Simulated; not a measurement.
# PtLa, PBE: a self-consistent calculation at fixed positions

Program: an electronic-structure code (development build), plane waves with its own PAW datasets. The cell is a known structure type with other elements put in, then strained and with its atoms displaced. It was generated, and needn't be a real material.

## Input

Lengths are in Å, energies in eV and positions fractional. Keys for the starting density, mixing and convergence are left out.

```yaml
crystal:
  lattice:
    - [3.63439, -0.009216, 0.018211]
    - [-0.009216, 3.59066, -0.02098]
    - [0.018211, -0.02098, 3.607746]
  atoms:
    - { symbol: Pt, position: [0.000954, 0.97069, 0.015738] }
    - { symbol: La, position: [0.474263, 0.449567, 0.410407] }
kpoints:
  mp_grid: { grid: [5, 5, 5], shift: [0.0, 0.0, 0.5] }
magnetization:
  spin_polarized: false
scf:
  occupations: { method: fermi_dirac }
  lower_state_search: "off"
hamiltonian:
  pseudopotentials: { kind: paw }
  xc: pbe
basis:
  ecutwfc: 420
```

## Result

- Free energy: -18774.9938 eV per cell, -9387.4969 eV per atom (its zero depends on the PAW datasets)
- Energy extrapolated to zero smearing: -18774.9739 eV per cell
- Valence electrons: 29
- k-points at the start of the run: 63
- Spin: not polarised

Electrons near each atom are the smooth valence density's integral over a sphere (radii in Å: Pt 1.40, La 1.40). The spheres may overlap, only waves up to 11 Å⁻¹ are summed, and the values aren't ionic charges.

| Atom | Electrons |
|---|---|
| Pt 1 | 17.04 |
| La 2 | 8.36 |

Long-wave Fourier components of the smooth valence density, as its integral over the cell times exp(-iG·r), in electrons:

| h k l | d, Å | Re | Im |
|---|---|---|---|
| 1 0 0 | 3.634 | 7.48 | -0.95 |
| 0 0 1 | 3.607 | 8.13 | -4.15 |
| 0 1 0 | 3.590 | 7.44 | 0.66 |
| 1 0 1 | 2.573 | 11.4 | 0.96 |
| 1 -1 0 | 2.561 | 11.9 | -2.18 |
| 0 1 -1 | 2.560 | 11.6 | 1.86 |
| 1 1 0 | 2.548 | 11.5 | 2.93 |
| 1 0 -1 | 2.547 | 11.7 | -0.27 |
| 0 1 1 | 2.530 | 10.8 | 2.93 |
| 1 -1 1 | 2.103 | 4.95 | -2.66 |
| 1 1 -1 | 2.082 | 4.80 | 1.99 |
| 1 1 1 | 2.080 | 5.84 | -0.94 |
| 1 -1 -1 | 2.073 | 5.41 | 0.50 |
| 2 0 0 | 1.817 | 6.08 | 0.20 |

This state isn't known to be the ground state.
